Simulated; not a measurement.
# Ru3LuB2, PBE: a self-consistent calculation at fixed positions

Program: an electronic-structure code (development build), plane waves with its own PAW datasets. The cell is strained, with displaced atoms. It was generated, and needn't be a real material.

## Input

Lengths are in Å, energies in eV and positions fractional. Keys for the starting density, mixing and convergence are left out.

```yaml
crystal:
  lattice:
    - [2.813191, 4.836787, 0.074753]
    - [-2.771711, 4.812839, 0.004069]
    - [0.039196, 0.025235, 3.057237]
  atoms:
    - { symbol: Ru, position: [0.503361, 0.501547, 0.467258] }
    - { symbol: Ru, position: [0.510224, 0.98949, 0.497702] }
    - { symbol: Ru, position: [0.997299, 0.49058, 0.508436] }
    - { symbol: Lu, position: [0.00981, 0.99128, 0.993828] }
    - { symbol: B, position: [0.319426, 0.335302, 0.025409] }
    - { symbol: B, position: [0.667168, 0.654364, 0.010293] }
kpoints:
  mp_grid: { grid: [4, 4, 6], shift: [0.0, 0.5, 0.0] }
magnetization:
  spin_polarized: false
scf:
  occupations: { method: fermi_dirac }
  lower_state_search: "off"
hamiltonian:
  pseudopotentials: { kind: paw }
  xc: pbe
basis:
  ecutwfc: 420
```

## Result

- Free energy: -32682.8207 eV per cell, -5447.1368 eV per atom (its zero depends on the PAW datasets)
- Energy extrapolated to zero smearing: -32682.7546 eV per cell
- Valence electrons: 79
- k-points at the start of the run: 48
- Spin: not polarised

Electrons near each atom are the smooth valence density's integral over a sphere (radii in Å: Ru 1.40, Lu 1.40, B 1.15). The spheres may overlap, only waves up to 11 Å⁻¹ are summed, and the values aren't ionic charges.

| Atom | Electrons |
|---|---|
| Ru 1 | 15.43 |
| Ru 2 | 15.36 |
| Ru 3 | 15.44 |
| Lu 4 | 22.86 |
| B 5 | 3.00 |
| B 6 | 3.15 |

Long-wave Fourier components of the smooth valence density, as its integral over the cell times exp(-iG·r), in electrons:

| h k l | d, Å | Re | Im |
|---|---|---|---|
| 1 0 0 | 4.850 | 6.04 | -0.05 |
| 1 1 0 | 4.824 | 5.92 | -1.74 |
| 0 1 0 | 4.815 | 5.68 | 1.30 |
| 0 0 1 | 3.056 | -9.06 | -1.32 |
| 2 1 0 | 2.797 | 9.66 | -1.75 |
| 1 -1 0 | 2.792 | 9.65 | -0.42 |
| 1 2 0 | 2.777 | 9.56 | 2.01 |
| 1 0 1 | 2.622 | 22.9 | 1.19 |
| 1 1 1 | 2.601 | 23.1 | -0.59 |
| 0 1 -1 | 2.597 | 22.7 | -1.20 |
| 0 1 1 | 2.564 | 22.3 | 2.57 |
| 1 1 -1 | 2.563 | 22.7 | 1.96 |
| 1 0 -1 | 2.551 | 22.4 | -4.74 |
| 2 0 0 | 2.425 | 36.5 | -2.98 |

This state isn't known to be the ground state.
